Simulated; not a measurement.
# CuCoP2O7, r2SCAN: a self-consistent calculation at fixed positions

Program: an electronic-structure code (development build), plane waves with its own PAW datasets. The cell is a slab in vacuum. It was generated, and needn't be a real material.

## Input

Lengths are in Å, energies in eV and positions fractional. Keys for the starting density, mixing and convergence are left out.

```yaml
crystal:
  lattice:
    - [5.296186, 0.0, 0.0]
    - [-1.20058, 5.22467, 0.0]
    - [0.0, 0.0, 20.80351905]
  atoms:
    - { symbol: Cu, position: [0.611966, 0.1509, 0.47551819], spin: 1.0 }
    - { symbol: Co, position: [0.985831, 0.796514, 0.46504558], spin: 3.0 }
    - { symbol: P, position: [0.627137, 0.76473, 0.59141528], spin: 0.0 }
    - { symbol: P, position: [0.169259, 0.330413, 0.56142631], spin: 0.0 }
    - { symbol: O, position: [0.701512, 0.871796, 0.53170303], spin: 0.0 }
    - { symbol: O, position: [0.30521, 0.745852, 0.41834921], spin: 0.0 }
    - { symbol: O, position: [0.57874, 0.466433, 0.43233201], spin: 0.0 }
    - { symbol: O, position: [0.298272, 0.602978, 0.57566906], spin: 0.0 }
    - { symbol: O, position: [0.889661, 0.017729, 0.40858472], spin: 0.0 }
    - { symbol: O, position: [0.970717, 0.463633, 0.52154661], spin: 0.0 }
    - { symbol: O, position: [0.241141, 0.139123, 0.51631088], spin: 0.0 }
kpoints:
  mp_grid: { grid: [4, 4, 1], shift: [0.5, 0.0, 0.0] }
magnetization:
  spin_polarized: true
scf:
  occupations: { method: fermi_dirac }
hamiltonian:
  pseudopotentials: { kind: paw }
  xc: r2scan
efield:
  axis: 3
  dipole_correction: true
  amplitude: 0.093
basis:
  ecutwfc: 500
```

## Result

- Free energy: -17246.7798 eV per cell, -1567.8891 eV per atom (its zero depends on the PAW datasets)
- Energy extrapolated to zero smearing: -17246.7285 eV per cell
- Valence electrons: 88
- k-points at the start of the run: 8
- Spin: collinear
- Total spin moment of the cell: about 8.0 μB

Electrons near each atom are the smooth valence density's integral over a sphere (radii in Å: Cu 1.40, Co 1.39, P 1.39, O 0.95). The spheres may overlap, only waves up to 11 Å⁻¹ are summed, and the values aren't ionic charges. The spin moments are the program's own, from other spheres that don't overlap.

| Atom | Electrons | Spin moment, μB |
|---|---|---|
| Cu 1 | 18.37 | 0.57 |
| Co 2 | 16.50 | 2.62 |
| P 3 | 6.61 | -0.01 |
| P 4 | 8.28 | 0.06 |
| O 5 | 6.06 | 0.02 |
| O 6 | 5.25 | 1.28 |
| O 7 | 5.28 | 1.19 |
| O 8 | 6.00 | 0.07 |
| O 9 | 5.40 | 0.94 |
| O 10 | 5.80 | 0.14 |
| O 11 | 5.90 | 0.17 |

Long-wave Fourier components of the smooth valence density, as its integral over the cell times exp(-iG·r), in electrons:

| h k l | d, Å | Re | Im |
|---|---|---|---|
| 0 0 1 | 20.803 | -82.3 | -5.53 |
| 0 0 2 | 10.402 | 66.9 | 10.4 |
| 0 0 3 | 6.934 | -46.4 | -14.0 |
| 0 1 0 | 5.225 | 10.5 | 6.23 |
| 0 0 4 | 5.201 | 26.1 | 15.7 |
| 1 0 0 | 5.162 | 1.42 | 8.28 |
| 0 1 1 | 5.067 | -9.87 | -9.93 |
| 0 1 -1 | 5.067 | -10.8 | 0.38 |
| 1 0 1 | 5.010 | 2.40 | -9.77 |
| 1 0 -1 | 5.010 | -5.53 | -6.78 |
| 0 1 2 | 4.669 | 8.87 | 9.97 |
| 0 1 -2 | 4.669 | 11.1 | -8.07 |
| 1 0 2 | 4.624 | -5.43 | 10.5 |
| 1 0 -2 | 4.624 | 9.31 | 6.11 |

This state isn't known to be the ground state.
